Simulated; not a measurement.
# F6Cs4Ge2, a composed functional: a self-consistent calculation at fixed positions

Program: an electronic-structure code (development build), plane waves with its own PAW datasets. The cell is a known structure type with other elements put in, at an estimated volume. It was generated, and needn't be a real material.

## Input

Lengths are in Å, energies in eV and positions fractional. Keys for the starting density, mixing and convergence are left out.

```yaml
crystal:
  lattice:
    - [0.0, 6.763678, 0.0]
    - [6.623372, -3.381839, 0.0]
    - [1.604491, 3.381839, -8.184893]
  atoms:
    - { symbol: F, position: [0.9242, 0.1219, 0.2735] }
    - { symbol: F, position: [0.0758, 0.8781, 0.7265] }
    - { symbol: F, position: [0.2547, 0.5, 0.5] }
    - { symbol: F, position: [0.7453, 0.5, 0.5] }
    - { symbol: Cs, position: [0.2186, 0.3031, 0.8659] }
    - { symbol: Cs, position: [0.7814, 0.6969, 0.1341] }
    - { symbol: Ge, position: [0.0671, 0.4465, 0.3123] }
    - { symbol: Ge, position: [0.9329, 0.5535, 0.6877] }
    - { symbol: Cs, position: [0.6264, 0.9348, 0.682] }
    - { symbol: Cs, position: [0.3736, 0.0652, 0.318] }
    - { symbol: F, position: [0.3019, 0.6898, 0.086] }
    - { symbol: F, position: [0.6981, 0.3102, 0.914] }
kpoints:
  mp_grid: { grid: [4, 3, 3], shift: [0.0, 0.0, 0.5] }
magnetization:
  spin_polarized: false
scf:
  occupations: { method: fermi_dirac }
  lower_state_search: "off"
hamiltonian:
  pseudopotentials: { kind: paw }
  xc:
    exchange: { pbe: { weight: 1.0, kappa: 0.884, mu: 0.1179 } }
    correlation: pbesol
basis:
  ecutwfc: 420
```

## Result

- Free energy: -35629.3307 eV per cell, -2969.1109 eV per atom (its zero depends on the PAW datasets)
- Energy extrapolated to zero smearing: -35629.2624 eV per cell
- Valence electrons: 106
- k-points at the start of the run: 19
- Spin: not polarised

Electrons near each atom are the smooth valence density's integral over a sphere (radii in Å: F 0.96, Cs 1.40, Ge 1.40). The spheres may overlap, only waves up to 11 Å⁻¹ are summed, and the values aren't ionic charges.

| Atom | Electrons |
|---|---|
| F 1 | 6.62 |
| F 2 | 6.62 |
| F 3 | 6.58 |
| F 4 | 6.58 |
| Cs 5 | 6.66 |
| Cs 6 | 6.66 |
| Ge 7 | 12.42 |
| Ge 8 | 12.42 |
| Cs 9 | 6.67 |
| Cs 10 | 6.67 |
| F 11 | 6.62 |
| F 12 | 6.62 |

Long-wave Fourier components of the smooth valence density, as its integral over the cell times exp(-iG·r), in electrons:

| h k l | d, Å | Re | Im |
|---|---|---|---|
| 0 0 1 | 8.185 | -10.2 | 0.00 |
| 0 1 0 | 6.500 | -24.8 | 0.00 |
| 1 0 1 | 5.803 | -16.8 | 0.00 |
| 1 -1 0 | 5.803 | -16.8 | 0.00 |
| 0 1 1 | 5.646 | 3.07 | 0.00 |
| 1 0 0 | 5.479 | 23.0 | 0.00 |
| 1 -1 1 | 5.479 | 23.0 | 0.00 |
| 0 1 -1 | 4.671 | 15.4 | 0.00 |
| 1 0 2 | 4.228 | -14.2 | 0.00 |
| 1 -1 -1 | 4.228 | -14.2 | 0.00 |
| 0 0 2 | 4.092 | -16.8 | 0.00 |
| 1 0 -1 | 3.869 | -0.52 | 0.00 |
| 1 -1 2 | 3.869 | -0.52 | 0.00 |
| 0 1 2 | 3.809 | 15.2 | 0.00 |

This state isn't known to be the ground state.
